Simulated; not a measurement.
# Lu2, r2SCAN: a self-consistent calculation at fixed positions

Program: an electronic-structure code (development build), plane waves with its own PAW datasets. The cell is a known structure type with other elements put in, then strained and with its atoms displaced. It was generated, and needn't be a real material.

## Input

Lengths are in Å, energies in eV and positions fractional. Keys for the starting density, mixing and convergence are left out.

```yaml
crystal:
  lattice:
    - [1.775902, 3.066113, 0.018263]
    - [-1.788853, 3.07359, 0.011116]
    - [0.011325, 0.026878, 5.644661]
  atoms:
    - { symbol: Lu, position: [0.25681, 0.358534, 0.226804] }
    - { symbol: Lu, position: [0.596503, 0.618458, 0.687779] }
kpoints:
  mp_grid: { grid: [6, 6, 3], shift: [0.5, 0.0, 0.0] }
magnetization:
  spin_polarized: false
scf:
  occupations: { method: gaussian, width: 0.1641 }
  lower_state_search: "off"
hamiltonian:
  pseudopotentials: { kind: paw }
  xc: r2scan
basis:
  ecutwfc: 500
```

## Result

- Free energy: -29487.2266 eV per cell, -14743.6133 eV per atom (its zero depends on the PAW datasets)
- Energy extrapolated to zero smearing: -29487.1984 eV per cell
- Valence electrons: 50
- k-points at the start of the run: 54
- Spin: not polarised

Electrons near each atom are the smooth valence density's integral over a sphere (radii in Å: Lu 1.40). The spheres may overlap, only waves up to 11 Å⁻¹ are summed, and the values aren't ionic charges.

| Atom | Electrons |
|---|---|
| Lu 1 | 22.80 |
| Lu 2 | 22.80 |

Long-wave Fourier components of the smooth valence density, as its integral over the cell times exp(-iG·r), in electrons:

| h k l | d, Å | Re | Im |
|---|---|---|---|
| 0 0 1 | 5.644 | -5.23 | -1.44 |
| 0 1 0 | 3.088 | -23.7 | -1.72 |
| 1 0 0 | 3.077 | -15.0 | -7.45 |
| 1 1 0 | 3.070 | -9.22 | -5.44 |
| 0 0 2 | 2.822 | -27.5 | -16.3 |
| 1 0 1 | 2.711 | -19.4 | -17.3 |
| 0 1 1 | 2.711 | -19.4 | -6.86 |
| 0 1 -1 | 2.708 | 25.4 | -5.05 |
| 1 1 1 | 2.708 | 21.9 | 22.7 |
| 1 0 -1 | 2.692 | 29.2 | 5.68 |
| 1 1 -1 | 2.686 | -28.0 | -7.58 |
| 1 0 2 | 2.088 | 9.74 | 15.1 |
| 1 1 2 | 2.088 | 0.91 | 1.65 |
| 0 1 2 | 2.085 | 18.2 | 12.7 |

This state isn't known to be the ground state.
